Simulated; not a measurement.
# Pt4Bi4, HSE06: a self-consistent calculation at fixed positions

Program: an electronic-structure code (development build), plane waves with its own PAW datasets. The cell is a crystal's, with a point defect. It was generated, and needn't be a real material.

## Input

Lengths are in Å, energies in eV and positions fractional. Keys for the starting density, mixing and convergence are left out.

```yaml
crystal:
  lattice:
    - [4.338597, -0.090312, -5.710253]
    - [-2.271628, 3.675008, -0.018956]
    - [4.417708, -0.100334, 5.772433]
  atoms:
    - { symbol: Pt, position: [0.043992, 0.037231, 0.007788] }
    - { symbol: Pt, position: [0.500987, 0.021891, 0.504947] }
    - { symbol: Pt, position: [0.239305, 0.981746, 0.805624] }
    - { symbol: Bi, position: [0.758155, 0.034645, 0.244207] }
    - { symbol: Bi, position: [0.064705, 0.652955, 0.289866] }
    - { symbol: Bi, position: [0.490651, 0.610766, 0.790311] }
    - { symbol: Pt, position: [0.443718, 0.326223, 0.214695] }
    - { symbol: Bi, position: [0.967175, 0.36525, 0.724731] }
kpoints:
  mp_grid: { grid: [2, 3, 2], shift: [0, 0, 0] }
magnetization:
  spin_polarized: false
scf:
  occupations: { method: cold, width: 0.0857 }
hamiltonian:
  pseudopotentials: { kind: paw }
  xc: hse06
basis:
  ecutwfc: 420
```

## Result

The hybrid ran on the mesh above. Its free energy and density were then corrected to a 3×5×3 mesh, by adding the change that a PBE run showed between the two meshes.

- Free energy: -99699.2827 eV per cell, -12462.4103 eV per atom (its zero depends on the PAW datasets)
- Valence electrons: 132
- k-points at the start of the run: 8
- Spin: not polarised

Electrons near each atom are the smooth valence density's integral over a sphere (radii in Å: Pt 1.40, Bi 1.40). The spheres may overlap, only waves up to 11 Å⁻¹ are summed, and the values aren't ionic charges.

| Atom | Electrons |
|---|---|
| Pt 1 | 17.44 |
| Pt 2 | 16.99 |
| Pt 3 | 17.48 |
| Bi 4 | 12.98 |
| Bi 5 | 12.96 |
| Bi 6 | 12.85 |
| Pt 7 | 17.04 |
| Bi 8 | 12.99 |

Long-wave Fourier components of the smooth valence density, as its integral over the cell times exp(-iG·r), in electrons:

| h k l | d, Å | Re | Im |
|---|---|---|---|
| 0 0 1 | 6.220 | 7.41 | -1.07 |
| 1 0 0 | 6.158 | -2.56 | -16.1 |
| 1 0 -1 | 5.741 | 5.15 | -12.3 |
| 0 1 -1 | 4.048 | 10.0 | -2.70 |
| 1 -1 0 | 4.026 | -1.63 | -7.24 |
| 1 -1 1 | 3.821 | 29.0 | -5.09 |
| 1 0 1 | 3.674 | 28.6 | -5.48 |
| 0 1 0 | 3.625 | 22.0 | -9.76 |
| 1 0 -2 | 3.410 | -7.85 | 0.85 |
| 2 0 -1 | 3.379 | -3.83 | -2.81 |
| 0 1 -2 | 3.200 | 39.2 | -2.50 |
| 2 -1 0 | 3.162 | -29.5 | -2.71 |
| 0 0 2 | 3.110 | -26.6 | 5.29 |
| 2 0 0 | 3.079 | 31.0 | -1.06 |

This state isn't known to be the ground state.
